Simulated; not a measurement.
# RuEr, PBE +U: a self-consistent calculation at fixed positions

Program: an electronic-structure code (development build), plane waves with its own PAW datasets. The cell is a known structure type with other elements put in, then strained and with its atoms displaced. It was generated, and needn't be a real material.

## Input

Lengths are in Å, energies in eV and positions fractional. Keys for the starting density, mixing and convergence are left out.

```yaml
crystal:
  lattice:
    - [3.547212, 0.049683, 0.021507]
    - [0.049683, 3.584668, 0.030554]
    - [0.021507, 0.030554, 3.60856]
  atoms:
    - { symbol: Ru, position: [0.985188, 0.013372, 0.97842] }
    - { symbol: Er, position: [0.463758, 0.444469, 0.440653] }
kpoints:
  mp_grid: { grid: [5, 5, 5], shift: [0.5, 0.0, 0.5] }
magnetization:
  spin_polarized: true
scf:
  occupations: { method: fermi_dirac }
hamiltonian:
  pseudopotentials: { kind: paw }
  xc: pbe
  hubbard:
    projectors: all-electron-ortho-atomic
    sites: [{ species: Er, l: f, u: 3.72, j: 0.57 }]
basis:
  ecutwfc: 420
```

## Result

- Free energy: -17966.2122 eV per cell, -8983.1061 eV per atom (its zero depends on the PAW datasets)
- Energy extrapolated to zero smearing: -17966.1742 eV per cell
- Valence electrons: 38
- k-points at the start of the run: 63
- Spin: collinear
- Total spin moment of the cell: about 3.0 μB

Electrons near each atom are the smooth valence density's integral over a sphere (radii in Å: Ru 1.40, Er 1.40). The spheres may overlap, only waves up to 11 Å⁻¹ are summed, and the values aren't ionic charges. The spin moments are the program's own, from other spheres that don't overlap.

| Atom | Electrons | Spin moment, μB |
|---|---|---|
| Ru 1 | 14.90 | -0.02 |
| Er 2 | 19.84 | 2.99 |

Eigenvalues of the Hubbard occupation matrices (spin up; spin down):

- Er 2 4f: 1.00 1.00 1.00 1.00 1.00 1.00 1.00; 0.02 0.02 0.02 1.00 1.00 1.00 1.00

Long-wave Fourier components of the smooth valence density, as its integral over the cell times exp(-iG·r), in electrons:

| h k l | d, Å | Re | Im |
|---|---|---|---|
| 0 0 1 | 3.608 | -3.77 | -4.33 |
| 0 1 0 | 3.583 | -3.87 | -6.43 |
| 1 0 0 | 3.546 | -4.40 | -2.56 |
| 0 1 1 | 2.564 | 17.8 | 8.85 |
| 1 1 0 | 2.556 | 18.9 | 7.01 |
| 1 0 1 | 2.544 | 18.4 | 9.01 |
| 0 1 -1 | 2.521 | 20.4 | -2.05 |
| 1 0 -1 | 2.514 | 20.4 | -2.16 |
| 1 -1 0 | 2.486 | 20.1 | -0.11 |
| 1 1 1 | 2.106 | -0.05 | -7.80 |
| 1 1 -1 | 2.066 | -4.24 | -2.88 |
| 1 -1 -1 | 2.050 | -3.17 | 5.17 |
| 1 -1 1 | 2.044 | -4.36 | -0.74 |
| 0 0 2 | 1.804 | 11.1 | 7.27 |

This state isn't known to be the ground state. An open f shell has many self-consistent states, and a run often ends in a higher one.
